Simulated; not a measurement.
# Dy2Rh4Ge2Ru2Yb, r2SCAN: a self-consistent calculation at fixed positions

Program: an electronic-structure code (development build), plane waves with its own PAW datasets. The cell is a stack of two films. It was generated, and needn't be a real material.

## Input

Lengths are in Å, energies in eV and positions fractional. Keys for the starting density, mixing and convergence are left out.

```yaml
crystal:
  lattice:
    - [4.887281, -0.053108, -0.056275]
    - [2.388279, 5.004641, -0.081668]
    - [-0.109387, -0.099818, 9.654029]
  atoms:
    - { symbol: Dy, position: [0.759713, 0.900822, 0.400774] }
    - { symbol: Dy, position: [0.998654, 0.264983, 0.281704] }
    - { symbol: Rh, position: [0.458585, 0.805746, 0.118358] }
    - { symbol: Rh, position: [0.362904, 0.614338, 0.317317] }
    - { symbol: Rh, position: [0.056392, 0.748736, 0.080246] }
    - { symbol: Rh, position: [0.531881, 0.241545, 0.121904] }
    - { symbol: Ge, position: [0.069345, 0.833002, 0.726125] }
    - { symbol: Ge, position: [0.333311, 0.359298, 0.847671] }
    - { symbol: Ru, position: [0.87224, 0.203334, 0.908358] }
    - { symbol: Ru, position: [0.474291, 0.065247, 0.687299] }
    - { symbol: Yb, position: [0.741567, 0.475519, 0.565036] }
kpoints:
  mp_grid: { grid: [4, 4, 2], shift: [0.0, 0.5, 0.0] }
magnetization:
  spin_polarized: false
scf:
  occupations: { method: fermi_dirac }
  lower_state_search: standard
hamiltonian:
  pseudopotentials: { kind: paw }
  xc: r2scan
basis:
  ecutwfc: 500
```

## Result

- Free energy: -81077.4848 eV per cell, -7370.6804 eV per atom (its zero depends on the PAW datasets)
- Energy extrapolated to zero smearing: -81077.0208 eV per cell
- Valence electrons: 192
- k-points at the start of the run: 16
- Spin: not polarised

Electrons near each atom are the smooth valence density's integral over a sphere (radii in Å: Dy 1.40, Rh 1.40, Ge 1.40, Ru 1.40, Yb 1.40). The spheres may overlap, only waves up to 11 Å⁻¹ are summed, and the values aren't ionic charges.

| Atom | Electrons |
|---|---|
| Dy 1 | 17.94 |
| Dy 2 | 17.94 |
| Rh 3 | 16.61 |
| Rh 4 | 16.45 |
| Rh 5 | 16.43 |
| Rh 6 | 16.29 |
| Ge 7 | 12.85 |
| Ge 8 | 13.40 |
| Ru 9 | 14.95 |
| Ru 10 | 15.21 |
| Yb 11 | 22.05 |

Long-wave Fourier components of the smooth valence density, as its integral over the cell times exp(-iG·r), in electrons:

| h k l | d, Å | Re | Im |
|---|---|---|---|
| 0 0 1 | 9.650 | 3.67 | -18.8 |
| 0 1 0 | 5.029 | 0.79 | -3.86 |
| 0 0 2 | 4.825 | -15.4 | -12.1 |
| 0 1 -1 | 4.500 | -4.41 | -13.1 |
| 1 0 0 | 4.433 | -6.18 | 11.7 |
| 0 1 1 | 4.422 | 23.2 | -4.06 |
| 1 1 0 | 4.357 | 17.5 | 7.93 |
| 1 0 -1 | 4.046 | 0.49 | -29.5 |
| 1 1 -1 | 4.016 | 18.7 | 24.8 |
| 1 0 1 | 4.011 | -0.83 | -24.2 |
| 1 1 1 | 3.927 | 5.14 | 12.4 |
| 0 1 -2 | 3.520 | -25.5 | 8.58 |
| 0 1 2 | 3.445 | 6.13 | 7.43 |
| 1 0 -2 | 3.284 | -1.49 | 10.1 |

This state isn't known to be the ground state.
